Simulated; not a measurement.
# Ca4Ga4Pt4, PBE: a self-consistent calculation at fixed positions

Program: an electronic-structure code (development build), plane waves with its own PAW datasets. The cell matches entry 1527281 of the Crystallography Open Database, at 1.005 times its volume per atom.

## Input

Lengths are in Å, energies in eV and positions fractional. Keys for the starting density, mixing and convergence are left out.

```yaml
crystal:
  lattice:
    - [7.195146, 0.0, 0.0]
    - [0.0, 4.435872, 0.0]
    - [0.0, 0.0, 7.606784]
  atoms:
    - { symbol: Ca, position: [0.0088, 0.25, 0.6911] }
    - { symbol: Ca, position: [0.4912, 0.75, 0.1911] }
    - { symbol: Ca, position: [0.5088, 0.25, 0.8089] }
    - { symbol: Ca, position: [0.9912, 0.75, 0.3089] }
    - { symbol: Ga, position: [0.1704, 0.25, 0.0788] }
    - { symbol: Ga, position: [0.3296, 0.75, 0.5788] }
    - { symbol: Ga, position: [0.6704, 0.25, 0.4212] }
    - { symbol: Ga, position: [0.8296, 0.75, 0.9212] }
    - { symbol: Pt, position: [0.2983, 0.25, 0.4014] }
    - { symbol: Pt, position: [0.2017, 0.75, 0.9014] }
    - { symbol: Pt, position: [0.7983, 0.25, 0.0986] }
    - { symbol: Pt, position: [0.7017, 0.75, 0.5986] }
kpoints:
  mp_grid: { grid: [3, 4, 3], shift: [0.0, 0.5, 0.0] }
magnetization:
  spin_polarized: false
scf:
  occupations: { method: fermi_dirac }
  lower_state_search: "off"
hamiltonian:
  pseudopotentials: { kind: paw }
  xc: pbe
basis:
  ecutwfc: 420
```

## Result

- Free energy: -72502.6219 eV per cell, -6041.8852 eV per atom (its zero depends on the PAW datasets)
- Energy extrapolated to zero smearing: -72502.5016 eV per cell
- Valence electrons: 164
- k-points at the start of the run: 8
- Spin: not polarised

Electrons near each atom are the smooth valence density's integral over a sphere (radii in Å: Ca 1.40, Ga 1.40, Pt 1.40). The spheres may overlap, only waves up to 11 Å⁻¹ are summed, and the values aren't ionic charges.

| Atom | Electrons |
|---|---|
| Ca 1 | 8.53 |
| Ca 2 | 8.53 |
| Ca 3 | 8.53 |
| Ca 4 | 8.53 |
| Ga 5 | 12.13 |
| Ga 6 | 12.13 |
| Ga 7 | 12.13 |
| Ga 8 | 12.13 |
| Pt 9 | 17.03 |
| Pt 10 | 17.03 |
| Pt 11 | 17.03 |
| Pt 12 | 17.03 |

Long-wave Fourier components of the smooth valence density, as its integral over the cell times exp(-iG·r), in electrons:

| h k l | d, Å | Re | Im |
|---|---|---|---|
| 1 0 1 | 5.227 | 22.4 | 0.00 |
| 1 0 -1 | 5.227 | 22.4 | 0.00 |
| 0 1 1 | 3.832 | -24.8 | 0.00 |
| 0 1 -1 | 3.832 | 24.8 | 0.00 |
| 0 0 2 | 3.803 | 19.5 | 0.00 |
| 2 0 0 | 3.598 | -37.4 | 0.00 |
| 1 1 1 | 3.382 | 8.14 | 0.00 |
| 1 1 -1 | 3.382 | 8.14 | 0.00 |
| 1 -1 1 | 3.382 | -8.14 | 0.00 |
| 1 -1 -1 | 3.382 | -8.14 | 0.00 |
| 1 0 2 | 3.362 | 14.2 | 0.00 |
| 1 0 -2 | 3.362 | -14.2 | 0.00 |
| 2 0 1 | 3.252 | 2.77 | 0.00 |
| 2 0 -1 | 3.252 | -2.77 | 0.00 |

This state isn't known to be the ground state.
